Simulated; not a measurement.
# Ga2CeNi2, PBE: a self-consistent calculation at fixed positions

Program: an electronic-structure code (development build), plane waves with its own PAW datasets. The cell is a crystal's, with a point defect. It was generated, and needn't be a real material.

## Input

Lengths are in Å, energies in eV and positions fractional. Keys for the starting density, mixing and convergence are left out.

```yaml
crystal:
  lattice:
    - [-0.015321, 3.994109, 0.010805]
    - [4.02526, -0.015321, 0.003716]
    - [2.000685, 1.976934, -4.622834]
  atoms:
    - { symbol: Ga, position: [0.360654, 0.385775, 0.23952] }
    - { symbol: Ga, position: [0.635081, 0.635707, 0.734134] }
    - { symbol: Ce, position: [0.001039, 0.996065, 0.981304] }
    - { symbol: Ni, position: [0.787875, 0.263123, 0.476941] }
    - { symbol: Ni, position: [0.251292, 0.772254, 0.498903] }
kpoints:
  mp_grid: { grid: [5, 5, 4], shift: [0.0, 0.0, 0.5] }
magnetization:
  spin_polarized: true
scf:
  occupations: { method: fermi_dirac }
hamiltonian:
  pseudopotentials: { kind: paw }
  xc: pbe
basis:
  ecutwfc: 420
```

## Result

- Free energy: -25822.7998 eV per cell, -5164.5600 eV per atom (its zero depends on the PAW datasets)
- Energy extrapolated to zero smearing: -25822.6827 eV per cell
- Valence electrons: 74
- k-points at the start of the run: 50
- Spin: collinear, with every site's spin moment under 0.01 μB

Electrons near each atom are the smooth valence density's integral over a sphere (radii in Å: Ga 1.40, Ce 1.40, Ni 1.38). The spheres may overlap, only waves up to 11 Å⁻¹ are summed, and the values aren't ionic charges.

| Atom | Electrons |
|---|---|
| Ga 1 | 12.76 |
| Ga 2 | 12.70 |
| Ce 3 | 9.47 |
| Ni 4 | 18.03 |
| Ni 5 | 17.98 |

Long-wave Fourier components of the smooth valence density, as the integral over the cell of the density times exp(-iG·r), in electrons:

| h k l | d, Å | Re | Im |
|---|---|---|---|
| 0 0 1 | 4.630 | -24.2 | -1.51 |
| 0 1 0 | 3.694 | -7.22 | 1.03 |
| 0 1 1 | 3.689 | -10.8 | 0.78 |
| 1 0 0 | 3.675 | -3.55 | -0.64 |
| 1 0 1 | 3.660 | -10.3 | -0.70 |
| 1 -1 0 | 2.846 | -4.66 | 1.62 |
| 1 1 1 | 2.824 | -4.59 | 5.24 |
| 0 1 -1 | 2.452 | 15.3 | -2.17 |
| 1 0 -1 | 2.449 | 10.9 | -0.32 |
| 0 1 2 | 2.447 | 18.5 | 2.07 |
| 1 0 2 | 2.436 | 12.9 | 2.58 |
| 1 -1 -1 | 2.427 | 24.8 | -2.49 |
| 1 -1 1 | 2.422 | 27.8 | 1.93 |
| 1 1 0 | 2.417 | 24.9 | -5.48 |

This state isn't known to be the ground state. An open f shell has many self-consistent states, and a run often ends in a higher one.
